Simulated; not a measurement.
# BiAgNd2Cl6, a composed functional: a self-consistent calculation at fixed positions

Program: an electronic-structure code (development build), plane waves with its own PAW datasets. The cell is a known structure type with other elements put in, at an estimated volume. It was generated, and needn't be a real material.

## Input

Lengths are in Å, energies in eV and positions fractional. Keys for the starting density, mixing and convergence are left out.

```yaml
crystal:
  lattice:
    - [0.0, 5.22615565, 5.22615565]
    - [5.22615565, 0.0, 5.22615565]
    - [5.22615565, 5.22615565, 0.0]
  atoms:
    - { symbol: Bi, position: [0.0, 0.0, 0.0] }
    - { symbol: Ag, position: [0.5, 0.5, 0.5] }
    - { symbol: Nd, position: [0.75, 0.75, 0.75] }
    - { symbol: Nd, position: [0.25, 0.25, 0.25] }
    - { symbol: Cl, position: [0.7522, 0.7522, 0.2478] }
    - { symbol: Cl, position: [0.2478, 0.2478, 0.7522] }
    - { symbol: Cl, position: [0.2478, 0.7522, 0.7522] }
    - { symbol: Cl, position: [0.7522, 0.2478, 0.2478] }
    - { symbol: Cl, position: [0.7522, 0.2478, 0.7522] }
    - { symbol: Cl, position: [0.2478, 0.7522, 0.2478] }
kpoints:
  mp_grid: { grid: [3, 3, 3], shift: [0.0, 0.0, 0.0] }
magnetization:
  spin_polarized: false
scf:
  occupations: { method: fermi_dirac, width: 0.1402 }
  lower_state_search: "off"
hamiltonian:
  pseudopotentials: { kind: paw }
  xc: { exchange: pbe, correlation: lda }
basis:
  ecutwfc: 420
```

## Result

- Free energy: -41528.8675 eV per cell, -4152.8867 eV per atom (its zero depends on the PAW datasets)
- Energy extrapolated to zero smearing: -41527.6859 eV per cell
- Valence electrons: 104
- k-points at the start of the run: 4
- Spin: not polarised

Electrons near each atom are the smooth valence density's integral over a sphere (radii in Å: Bi 1.40, Ag 1.40, Nd 1.40, Cl 1.28). The spheres may overlap, only waves up to 11 Å⁻¹ are summed, and the values aren't ionic charges.

| Atom | Electrons |
|---|---|
| Bi 1 | 12.89 |
| Ag 2 | 18.06 |
| Nd 3 | 11.52 |
| Nd 4 | 11.52 |
| Cl 5 | 6.28 |
| Cl 6 | 6.28 |
| Cl 7 | 6.28 |
| Cl 8 | 6.28 |
| Cl 9 | 6.28 |
| Cl 10 | 6.28 |

Long-wave Fourier components of the smooth valence density, as its integral over the cell times exp(-iG·r), in electrons:

| h k l | d, Å | Re | Im |
|---|---|---|---|
| 0 0 1 | 6.035 | -4.15 | 0.00 |
| 0 1 0 | 6.035 | -4.15 | 0.00 |
| 1 0 0 | 6.035 | -4.15 | 0.00 |
| 1 1 1 | 6.035 | -4.15 | 0.00 |
| 0 1 1 | 5.226 | 18.7 | 0.00 |
| 1 0 1 | 5.226 | 18.7 | 0.00 |
| 1 1 0 | 5.226 | 18.7 | 0.00 |
| 1 2 1 | 3.696 | 31.3 | 0.00 |
| 2 1 1 | 3.696 | 31.3 | 0.00 |
| 0 1 -1 | 3.696 | 31.3 | 0.00 |
| 1 0 -1 | 3.696 | 31.3 | 0.00 |
| 1 1 2 | 3.696 | 31.3 | 0.00 |
| 1 -1 0 | 3.696 | 31.3 | 0.00 |
| 0 1 2 | 3.151 | -4.96 | 0.00 |

This state isn't known to be the ground state.
